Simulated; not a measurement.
# KAs2Li, a composed functional: a self-consistent calculation at fixed positions

Program: an electronic-structure code (development build), plane waves with its own PAW datasets. The cell is a known structure type with other elements put in, at an estimated volume, with no exact symmetry. It was generated, and needn't be a real material.

## Input

Lengths are in Å, energies in eV and positions fractional. Keys for the starting density, mixing and convergence are left out.

```yaml
crystal:
  lattice:
    - [-0.07283808, 3.33867548, 3.31660543]
    - [3.39735805, -0.06808164, 3.31184899]
    - [3.52305834, 3.45962032, -0.19378194]
  atoms:
    - { symbol: K, position: [0.448943, 0.480709, 0.525108] }
    - { symbol: As, position: [0.292807, 0.270114, 0.191976] }
    - { symbol: As, position: [0.703591, 0.765435, 0.78519] }
    - { symbol: Li, position: [0.953215, 0.980821, 0.98067] }
kpoints:
  mp_grid: { grid: [5, 5, 4], shift: [0.0, 0.5, 0.5] }
magnetization:
  spin_polarized: false
scf:
  occupations: { method: fermi_dirac }
  lower_state_search: "off"
hamiltonian:
  pseudopotentials: { kind: paw }
  xc: { exchange: { b88: 0.25, rpbe: 0.75 }, correlation: lda }
basis:
  ecutwfc: 420
```

## Result

- Free energy: -11569.8374 eV per cell, -2892.4594 eV per atom (its zero depends on the PAW datasets)
- Energy extrapolated to zero smearing: -11569.8035 eV per cell
- Valence electrons: 42
- k-points at the start of the run: 50
- Spin: not polarised

Electrons near each atom are the smooth valence density's integral over a sphere (radii in Å: K 1.40, As 1.40, Li 1.40). The spheres may overlap, only waves up to 11 Å⁻¹ are summed, and the values aren't ionic charges.

| Atom | Electrons |
|---|---|
| K 1 | 8.09 |
| As 2 | 13.90 |
| As 3 | 13.90 |
| Li 4 | 2.66 |

Long-wave Fourier components of the smooth valence density, as its integral over the cell times exp(-iG·r), in electrons:

| h k l | d, Å | Re | Im |
|---|---|---|---|
| 0 0 1 | 4.149 | 2.71 | 1.78 |
| 1 0 0 | 3.958 | -10.4 | -1.40 |
| 0 1 0 | 3.955 | -4.41 | -0.45 |
| 1 1 1 | 3.848 | -4.03 | -0.61 |
| 0 1 1 | 3.492 | -13.6 | 1.13 |
| 1 0 1 | 3.429 | -14.4 | -0.08 |
| 1 1 0 | 3.403 | -13.9 | 5.32 |
| 1 0 -1 | 2.510 | 20.1 | 1.33 |
| 0 1 -1 | 2.484 | 22.1 | -1.91 |
| 1 1 2 | 2.463 | 21.9 | 2.24 |
| 1 -1 0 | 2.431 | 21.9 | 3.11 |
| 1 2 1 | 2.371 | 21.5 | 0.17 |
| 2 1 1 | 2.352 | 20.1 | 3.10 |
| 0 1 2 | 2.151 | -10.2 | 0.93 |

This state isn't known to be the ground state.
